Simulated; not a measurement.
# Zr2W4, PBE: a self-consistent calculation at fixed positions

Program: an electronic-structure code (development build), plane waves with its own PAW datasets. The cell is strained, with displaced atoms. It was generated, and needn't be a real material.

## Input

Lengths are in Å, energies in eV and positions fractional. Keys for the starting density, mixing and convergence are left out.

```yaml
crystal:
  lattice:
    - [-0.064642, 3.915002, 3.89234]
    - [3.659939, -0.02105, 3.848747]
    - [3.619437, 3.830908, 0.019452]
  atoms:
    - { symbol: Zr, position: [0.015618, 0.00111, 0.993414] }
    - { symbol: Zr, position: [0.237098, 0.259203, 0.275758] }
    - { symbol: W, position: [0.59092, 0.619753, 0.676658] }
    - { symbol: W, position: [0.113524, 0.603873, 0.645303] }
    - { symbol: W, position: [0.644548, 0.636928, 0.118766] }
    - { symbol: W, position: [0.63572, 0.12162, 0.613829] }
kpoints:
  mp_grid: { grid: [4, 4, 4], shift: [0.0, 0.5, 0.0] }
magnetization:
  spin_polarized: false
scf:
  occupations: { method: fermi_dirac }
  lower_state_search: "off"
hamiltonian:
  pseudopotentials: { kind: paw }
  xc: pbe
basis:
  ecutwfc: 420
```

## Result

- Free energy: -49906.9492 eV per cell, -8317.8249 eV per atom (its zero depends on the PAW datasets)
- Energy extrapolated to zero smearing: -49906.8940 eV per cell
- Valence electrons: 80
- k-points at the start of the run: 32
- Spin: not polarised

Electrons near each atom are the smooth valence density's integral over a sphere (radii in Å: Zr 1.40, W 1.40). The spheres may overlap, only waves up to 11 Å⁻¹ are summed, and the values aren't ionic charges.

| Atom | Electrons |
|---|---|
| Zr 1 | 10.06 |
| Zr 2 | 10.04 |
| W 3 | 12.71 |
| W 4 | 12.70 |
| W 5 | 12.74 |
| W 6 | 12.66 |

Long-wave Fourier components of the smooth valence density, as its integral over the cell times exp(-iG·r), in electrons:

| h k l | d, Å | Re | Im |
|---|---|---|---|
| 1 0 0 | 4.464 | -4.85 | 5.42 |
| 0 1 0 | 4.398 | -6.94 | 5.40 |
| 1 1 1 | 4.362 | -4.63 | -6.70 |
| 0 0 1 | 4.335 | -3.90 | 9.00 |
| 1 0 1 | 3.882 | 0.32 | 0.20 |
| 1 1 0 | 3.860 | -1.07 | -0.72 |
| 0 1 1 | 3.671 | -2.90 | 2.17 |
| 2 1 1 | 2.760 | 10.4 | -5.17 |
| 0 1 -1 | 2.716 | 9.81 | 5.29 |
| 1 -1 0 | 2.705 | 10.2 | 2.02 |
| 1 0 -1 | 2.668 | 9.19 | 2.67 |
| 1 2 1 | 2.652 | 9.67 | -1.46 |
| 1 1 2 | 2.631 | 10.2 | 1.78 |
| 2 0 1 | 2.358 | 10.7 | 12.0 |

This state isn't known to be the ground state.
